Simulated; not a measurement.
# Sr2Se2, r2SCAN: a self-consistent calculation at fixed positions

Program: an electronic-structure code (development build), plane waves with its own PAW datasets. The cell is strained, with displaced atoms. It was generated, and needn't be a real material.

## Input

Lengths are in Å, energies in eV and positions fractional. Keys for the starting density, mixing and convergence are left out.

```yaml
crystal:
  lattice:
    - [-3.263791, 6.197031, 3.264108]
    - [3.204802, 0.002279, 3.200561]
    - [3.158397, 3.021476, 0.048683]
  atoms:
    - { symbol: Sr, position: [0.057777, 0.09629, 0.934196] }
    - { symbol: Sr, position: [0.523905, 0.545983, 0.925495] }
    - { symbol: Se, position: [0.285041, 0.881446, 0.464803] }
    - { symbol: Se, position: [0.768547, 0.290777, 0.476558] }
kpoints:
  mp_grid: { grid: [3, 5, 5], shift: [0.5, 0.5, 0.5] }
magnetization:
  spin_polarized: false
scf:
  occupations: { method: fermi_dirac }
  lower_state_search: "off"
hamiltonian:
  pseudopotentials: { kind: paw }
  xc: r2scan
basis:
  ecutwfc: 500
```

## Result

- Free energy: -18075.5070 eV per cell, -4518.8767 eV per atom (its zero depends on the PAW datasets)
- Energy extrapolated to zero smearing: -18075.5070 eV per cell
- Valence electrons: 52
- k-points at the start of the run: 38
- Spin: not polarised

Electrons near each atom are the smooth valence density's integral over a sphere (radii in Å: Sr 1.40, Se 1.40). The spheres may overlap, only waves up to 11 Å⁻¹ are summed, and the values aren't ionic charges.

| Atom | Electrons |
|---|---|
| Sr 1 | 8.00 |
| Sr 2 | 8.04 |
| Se 3 | 15.21 |
| Se 4 | 15.09 |

Long-wave Fourier components of the smooth valence density, as the integral over the cell of the density times exp(-iG·r), in electrons:

| h k l | d, Å | Re | Im |
|---|---|---|---|
| 1 0 0 | 7.378 | -2.00 | -1.38 |
| 0 1 1 | 3.826 | -5.88 | -0.02 |
| 0 1 0 | 3.821 | 5.30 | -5.32 |
| 2 0 0 | 3.689 | -13.6 | 2.67 |
| 1 0 1 | 3.666 | 0.63 | -1.46 |
| 1 1 1 | 3.642 | -9.92 | 9.02 |
| 1 -1 0 | 3.638 | -11.2 | -6.61 |
| 0 0 1 | 3.567 | -13.9 | 0.29 |
| 1 -1 -1 | 3.196 | 31.6 | 1.79 |
| 1 1 0 | 3.191 | 23.7 | -20.3 |
| 2 0 1 | 3.058 | 31.1 | -4.03 |
| 2 1 1 | 2.896 | 3.93 | -7.69 |
| 2 -1 0 | 2.895 | -3.82 | -1.24 |
| 1 0 -1 | 2.892 | 1.32 | -1.16 |

This state isn't known to be the ground state.
